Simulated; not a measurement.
# Sn2S2Ni3, r2SCAN +U: a self-consistent calculation at fixed positions

Program: an electronic-structure code (development build), plane waves with its own PAW datasets. The cell matches entry 1539799 of the Crystallography Open Database, at 1.012 times its volume per atom.

## Input

Lengths are in Å, energies in eV and positions fractional. Keys for the starting density, mixing and convergence are left out.

```yaml
crystal:
  lattice:
    - [2.74266711, 1.58347865, 4.41584463]
    - [-2.74266711, 1.58347865, 4.41584463]
    - [0.0, -3.16695731, 4.41584463]
  atoms:
    - { symbol: Sn, position: [0.5, 0.5, 0.5] }
    - { symbol: S, position: [0.2178, 0.2178, 0.2178] }
    - { symbol: S, position: [0.7822, 0.7822, 0.7822] }
    - { symbol: Ni, position: [0.5, 0.5, 0.0] }
    - { symbol: Ni, position: [0.0, 0.5, 0.5] }
    - { symbol: Ni, position: [0.5, 0.0, 0.5] }
    - { symbol: Sn, position: [0.0, 0.0, 0.0] }
kpoints:
  mp_grid: { grid: [4, 4, 4], shift: [0.5, 0.5, 0.5] }
magnetization:
  spin_polarized: true
scf:
  occupations: { method: gaussian, width: 0.1935 }
hamiltonian:
  pseudopotentials: { kind: paw }
  xc: r2scan
  hubbard: { projectors: atomic, sites: [{ species: Ni, l: d, u_eff: 3.05 }] }
basis:
  ecutwfc: 500
```

## Result

- Free energy: -31424.2200 eV per cell, -4489.1743 eV per atom (its zero depends on the PAW datasets)
- Energy extrapolated to zero smearing: -31424.1925 eV per cell
- Valence electrons: 94
- k-points at the start of the run: 10
- Spin: collinear, with every site's spin moment under 0.01 μB

Electrons near each atom are the smooth valence density's integral over a sphere (radii in Å: Sn 1.40, S 1.32, Ni 1.38). The spheres may overlap, only waves up to 11 Å⁻¹ are summed, and the values aren't ionic charges.

| Atom | Electrons |
|---|---|
| Sn 1 | 12.17 |
| S 2 | 5.51 |
| S 3 | 5.51 |
| Ni 4 | 18.05 |
| Ni 5 | 18.05 |
| Ni 6 | 18.05 |
| Sn 7 | 12.19 |

Long-wave Fourier components of the smooth valence density, as its integral over the cell times exp(-iG·r), in electrons:

| h k l | d, Å | Re | Im |
|---|---|---|---|
| 1 0 0 | 4.472 | -14.1 | 0.00 |
| 0 1 0 | 4.472 | -14.1 | 0.00 |
| 0 0 1 | 4.472 | -14.1 | 0.00 |
| 1 1 1 | 4.416 | 42.5 | 0.00 |
| 0 1 1 | 3.860 | -2.29 | 0.00 |
| 1 0 1 | 3.860 | -2.29 | 0.00 |
| 1 1 0 | 3.860 | -2.29 | 0.00 |
| 1 0 -1 | 2.743 | 6.21 | 0.00 |
| 1 -1 0 | 2.743 | 6.21 | 0.00 |
| 0 1 -1 | 2.743 | 6.21 | 0.00 |
| 2 1 1 | 2.717 | 4.75 | 0.00 |
| 1 2 1 | 2.717 | 4.75 | 0.00 |
| 1 1 2 | 2.717 | 4.75 | 0.00 |
| 1 1 -1 | 2.338 | 36.1 | 0.00 |

This state isn't known to be the ground state.
